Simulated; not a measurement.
# OsScBa2O6, r2SCAN +U with spin-orbit coupling: a self-consistent calculation at fixed positions

Program: an electronic-structure code (development build), plane waves with its own PAW datasets. The cell is a known structure type with other elements put in, at an estimated volume. It was generated, and needn't be a real material.

## Input

Lengths are in Å, energies in eV and positions fractional. Keys for the starting density, mixing and convergence are left out.

```yaml
crystal:
  lattice:
    - [0.0, 4.07501264, 4.07501264]
    - [4.07501264, 0.0, 4.07501264]
    - [4.07501264, 4.07501264, 0.0]
  atoms:
    - { symbol: Os, position: [0.0, 0.0, 0.0] }
    - { symbol: Sc, position: [0.5, 0.5, 0.5] }
    - { symbol: Ba, position: [0.25, 0.25, 0.25] }
    - { symbol: Ba, position: [0.75, 0.75, 0.75] }
    - { symbol: O, position: [0.760121893, 0.239878107, 0.239878107] }
    - { symbol: O, position: [0.239878107, 0.760121893, 0.760121893] }
    - { symbol: O, position: [0.239878107, 0.760121893, 0.239878107] }
    - { symbol: O, position: [0.760121893, 0.239878107, 0.760121893] }
    - { symbol: O, position: [0.239878107, 0.239878107, 0.760121893] }
    - { symbol: O, position: [0.760121893, 0.760121893, 0.239878107] }
kpoints:
  mp_grid: { grid: [4, 4, 4], shift: [0.0, 0.0, 0.0] }
magnetization:
  noncollinear: true
  spin_orbit: true
scf:
  occupations: { method: fermi_dirac, width: 0.0249 }
hamiltonian:
  pseudopotentials: { kind: paw_fr }
  xc: r2scan
  hubbard:
    projectors: all-electron-ortho-atomic
    sites: [{ species: Os, l: d, u_eff: 2.52 }]
basis:
  ecutwfc: 500
```

## Result

- Free energy: -28835.5623 eV per cell, -2883.5562 eV per atom (its zero depends on the PAW datasets)
- Energy extrapolated to zero smearing: -28835.5577 eV per cell
- Valence electrons: 83
- k-points at the start of the run: 8
- Spin: spinor wavefunctions, with every site's spin moment under 0.01 μB

Electrons near each atom are the smooth valence density's integral over a sphere (radii in Å: Os 1.40, Sc 1.40, Ba 1.40, O 0.95). The spheres may overlap, only waves up to 11 Å⁻¹ are summed, and the values aren't ionic charges.

| Atom | Electrons |
|---|---|
| Os 1 | 15.60 |
| Sc 2 | 9.97 |
| Ba 3 | 7.40 |
| Ba 4 | 7.40 |
| O 5 | 5.76 |
| O 6 | 5.76 |
| O 7 | 5.76 |
| O 8 | 5.76 |
| O 9 | 5.76 |
| O 10 | 5.76 |

Eigenvalues of the Hubbard occupation matrices (spin and orbital together):

- Os 1 5d: 0.39 0.39 0.41 0.41 0.41 0.41 0.86 0.86 0.86 0.86

Long-wave Fourier components of the smooth valence density, as its integral over the cell times exp(-iG·r), in electrons:

| h k l | d, Å | Re | Im |
|---|---|---|---|
| 0 0 1 | 4.705 | 5.91 | 0.00 |
| 0 1 0 | 4.705 | 5.91 | 0.00 |
| 1 0 0 | 4.705 | 5.91 | 0.00 |
| 1 1 1 | 4.705 | 5.91 | 0.00 |
| 0 1 1 | 4.075 | 18.8 | 0.00 |
| 1 0 1 | 4.075 | 18.8 | 0.00 |
| 1 1 0 | 4.075 | 18.8 | 0.00 |
| 0 1 -1 | 2.881 | 12.2 | 0.00 |
| 1 0 -1 | 2.881 | 12.2 | 0.00 |
| 1 1 2 | 2.881 | 12.2 | 0.00 |
| 1 2 1 | 2.881 | 12.2 | 0.00 |
| 1 -1 0 | 2.881 | 12.2 | 0.00 |
| 2 1 1 | 2.881 | 12.2 | 0.00 |
| 0 1 2 | 2.457 | 1.38 | 0.00 |

A later search on this cell and these settings reached a state 80 meV per atom lower, so the state above isn't the ground state.
